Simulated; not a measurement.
# Nd4Si4Ru4, PBE: a self-consistent calculation at fixed positions

Program: an electronic-structure code (development build), plane waves with its own PAW datasets. The cell is disordered. It was generated, and needn't be a real material.

## Input

Lengths are in Å, energies in eV and positions fractional. Keys for the starting density, mixing and convergence are left out.

```yaml
crystal:
  lattice:
    - [5.58325, -0.938502, -0.145466]
    - [-1.036257, 6.870736, -0.634927]
    - [0.567832, 0.605926, 6.881747]
  atoms:
    - { symbol: Nd, position: [0.171133, 0.58415, 0.939936] }
    - { symbol: Nd, position: [0.783043, 0.869478, 0.849822] }
    - { symbol: Nd, position: [0.373123, 0.118648, 0.933459] }
    - { symbol: Nd, position: [0.497642, 0.498196, 0.555447] }
    - { symbol: Si, position: [0.035796, 0.24852, 0.693587] }
    - { symbol: Si, position: [0.207403, 0.013518, 0.553777] }
    - { symbol: Si, position: [0.822175, 0.968529, 0.441952] }
    - { symbol: Si, position: [0.579675, 0.163289, 0.375962] }
    - { symbol: Ru, position: [0.939401, 0.193705, 0.151183] }
    - { symbol: Ru, position: [0.004122, 0.495693, 0.408167] }
    - { symbol: Ru, position: [0.656657, 0.511439, 0.116613] }
    - { symbol: Ru, position: [0.400343, 0.803577, 0.295554] }
kpoints:
  mp_grid: { grid: [4, 3, 3], shift: [0.0, 0.0, 0.0] }
magnetization:
  spin_polarized: false
scf:
  occupations: { method: fermi_dirac }
  lower_state_search: "off"
hamiltonian:
  pseudopotentials: { kind: paw }
  xc: pbe
basis:
  ecutwfc: 420
```

## Result

- Free energy: -55374.1022 eV per cell, -4614.5085 eV per atom (its zero depends on the PAW datasets)
- Energy extrapolated to zero smearing: -55373.0734 eV per cell
- Valence electrons: 136
- k-points at the start of the run: 19
- Spin: not polarised

Electrons near each atom are the smooth valence density's integral over a sphere (radii in Å: Nd 1.40, Si 1.40, Ru 1.40). The spheres may overlap, only waves up to 11 Å⁻¹ are summed, and the values aren't ionic charges.

| Atom | Electrons |
|---|---|
| Nd 1 | 11.64 |
| Nd 2 | 11.72 |
| Nd 3 | 11.64 |
| Nd 4 | 11.69 |
| Si 5 | 3.53 |
| Si 6 | 3.62 |
| Si 7 | 3.65 |
| Si 8 | 3.72 |
| Ru 9 | 15.05 |
| Ru 10 | 14.94 |
| Ru 11 | 14.86 |
| Ru 12 | 15.05 |

Long-wave Fourier components of the smooth valence density, as its integral over the cell times exp(-iG·r), in electrons:

| h k l | d, Å | Re | Im |
|---|---|---|---|
| 0 0 1 | 6.926 | 11.3 | -19.7 |
| 0 1 0 | 6.640 | -16.4 | 1.65 |
| 1 0 0 | 5.386 | -1.00 | 1.76 |
| 1 -1 0 | 5.000 | -5.33 | 12.3 |
| 0 1 -1 | 4.803 | 10.9 | -13.6 |
| 0 1 1 | 4.783 | 7.74 | 4.41 |
| 1 0 1 | 4.331 | 5.89 | 2.83 |
| 1 0 -1 | 4.176 | -3.17 | 5.37 |
| 1 -1 1 | 4.129 | 13.4 | 16.0 |
| 1 -1 -1 | 3.983 | -0.86 | -22.2 |
| 1 1 0 | 3.668 | 0.99 | -14.5 |
| 0 0 2 | 3.463 | 8.43 | 8.57 |
| 0 2 0 | 3.320 | 16.5 | -8.28 |
| 1 -2 0 | 3.317 | 8.51 | 11.5 |

This state isn't known to be the ground state.
